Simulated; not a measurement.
# PtCl2, PBE: a self-consistent calculation at fixed positions

Program: an electronic-structure code (development build), plane waves with its own PAW datasets. The cell is a known structure type with other elements put in, then strained and with its atoms displaced. It was generated, and needn't be a real material.

## Input

Lengths are in Å, energies in eV and positions fractional. Keys for the starting density, mixing and convergence are left out.

```yaml
crystal:
  lattice:
    - [1.790357, 3.140869, 0.021616]
    - [-1.729636, 3.105812, 0.05492]
    - [-0.07463, -2.010057, 5.8556]
  atoms:
    - { symbol: Pt, position: [0.909272, 0.995069, 0.982155] }
    - { symbol: Cl, position: [0.272281, 0.284398, 0.712461] }
    - { symbol: Cl, position: [0.752849, 0.766589, 0.28075] }
kpoints:
  mp_grid: { grid: [6, 6, 3], shift: [0.0, 0.5, 0.5] }
magnetization:
  spin_polarized: false
scf:
  occupations: { method: fermi_dirac }
  lower_state_search: "off"
hamiltonian:
  pseudopotentials: { kind: paw }
  xc: pbe
basis:
  ecutwfc: 420
```

## Result

- Free energy: -14681.3703 eV per cell, -4893.7901 eV per atom (its zero depends on the PAW datasets)
- Energy extrapolated to zero smearing: -14681.3026 eV per cell
- Valence electrons: 32
- k-points at the start of the run: 54
- Spin: not polarised

Electrons near each atom are the smooth valence density's integral over a sphere (radii in Å: Pt 1.40, Cl 1.28). The spheres may overlap, only waves up to 11 Å⁻¹ are summed, and the values aren't ionic charges.

| Atom | Electrons |
|---|---|
| Pt 1 | 16.69 |
| Cl 2 | 6.19 |
| Cl 3 | 6.12 |

Long-wave Fourier components of the smooth valence density, as its integral over the cell times exp(-iG·r), in electrons:

| h k l | d, Å | Re | Im |
|---|---|---|---|
| 0 0 1 | 5.879 | 12.9 | 1.66 |
| 1 1 -1 | 3.061 | 11.8 | 4.50 |
| 1 0 0 | 3.043 | 8.75 | 5.95 |
| 0 1 0 | 3.010 | 10.4 | 0.40 |
| 1 1 0 | 2.966 | 2.28 | 7.65 |
| 0 0 2 | 2.939 | 4.24 | 2.17 |
| 1 0 -1 | 2.922 | 3.11 | 5.33 |
| 0 1 -1 | 2.849 | 4.23 | 0.26 |
| 0 1 1 | 2.537 | 14.0 | 0.61 |
| 1 0 1 | 2.526 | 12.1 | 5.47 |
| 1 1 -2 | 2.519 | 12.5 | 2.13 |
| 1 1 1 | 2.367 | 6.64 | 5.43 |
| 1 0 -2 | 2.330 | 9.67 | 2.53 |
| 0 1 -2 | 2.271 | 9.60 | -1.90 |

This state isn't known to be the ground state.
